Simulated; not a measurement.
# RhCuAs2, PBE: a self-consistent calculation at fixed positions

Program: an electronic-structure code (development build), plane waves with its own PAW datasets. The cell is a known structure type with other elements put in, at an estimated volume. It was generated, and needn't be a real material.

## Input

Lengths are in Å, energies in eV and positions fractional. Keys for the starting density, mixing and convergence are left out.

```yaml
crystal:
  lattice:
    - [3.691209, 0.0, 0.0]
    - [-1.845604, 3.196683, 0.0]
    - [0.0, -2.131118, 6.868253]
  atoms:
    - { symbol: Rh, position: [0.5, 0.0, 0.5] }
    - { symbol: Cu, position: [0.0, 0.0, 0.0] }
    - { symbol: As, position: [0.111, 0.222, 0.333] }
    - { symbol: As, position: [0.889, 0.778, 0.667] }
kpoints:
  mp_grid: { grid: [6, 6, 3], shift: [0.0, 0.5, 0.5] }
magnetization:
  spin_polarized: false
scf:
  occupations: { method: fermi_dirac }
  lower_state_search: "off"
hamiltonian:
  pseudopotentials: { kind: paw }
  xc: pbe
basis:
  ecutwfc: 420
```

## Result

- Free energy: -22739.8659 eV per cell, -5684.9665 eV per atom (its zero depends on the PAW datasets)
- Energy extrapolated to zero smearing: -22739.8272 eV per cell
- Valence electrons: 66
- k-points at the start of the run: 33
- Spin: not polarised

Electrons near each atom are the smooth valence density's integral over a sphere (radii in Å: Rh 1.40, Cu 1.40, As 1.40). The spheres may overlap, only waves up to 11 Å⁻¹ are summed, and the values aren't ionic charges.

| Atom | Electrons |
|---|---|
| Rh 1 | 16.73 |
| Cu 2 | 18.47 |
| As 3 | 14.33 |
| As 4 | 14.33 |

Long-wave Fourier components of the smooth valence density, as its integral over the cell times exp(-iG·r), in electrons:

| h k l | d, Å | Re | Im |
|---|---|---|---|
| 0 0 1 | 6.868 | -11.1 | 0.00 |
| 0 0 2 | 3.434 | 16.2 | 0.00 |
| 0 1 -1 | 3.159 | 19.5 | 0.00 |
| 1 -1 0 | 3.159 | 19.6 | 0.00 |
| 1 0 0 | 3.159 | 19.6 | 0.00 |
| 1 -1 1 | 3.053 | 29.1 | 0.00 |
| 0 1 0 | 3.053 | 29.1 | 0.00 |
| 1 0 -1 | 3.053 | 29.1 | 0.00 |
| 0 1 -2 | 2.716 | 6.11 | 0.00 |
| 1 0 1 | 2.716 | 6.10 | 0.00 |
| 1 -1 -1 | 2.716 | 6.10 | 0.00 |
| 1 -1 2 | 2.526 | -12.3 | 0.00 |
| 0 1 1 | 2.526 | -12.3 | 0.00 |
| 1 0 -2 | 2.526 | -12.3 | 0.00 |

This state isn't known to be the ground state.
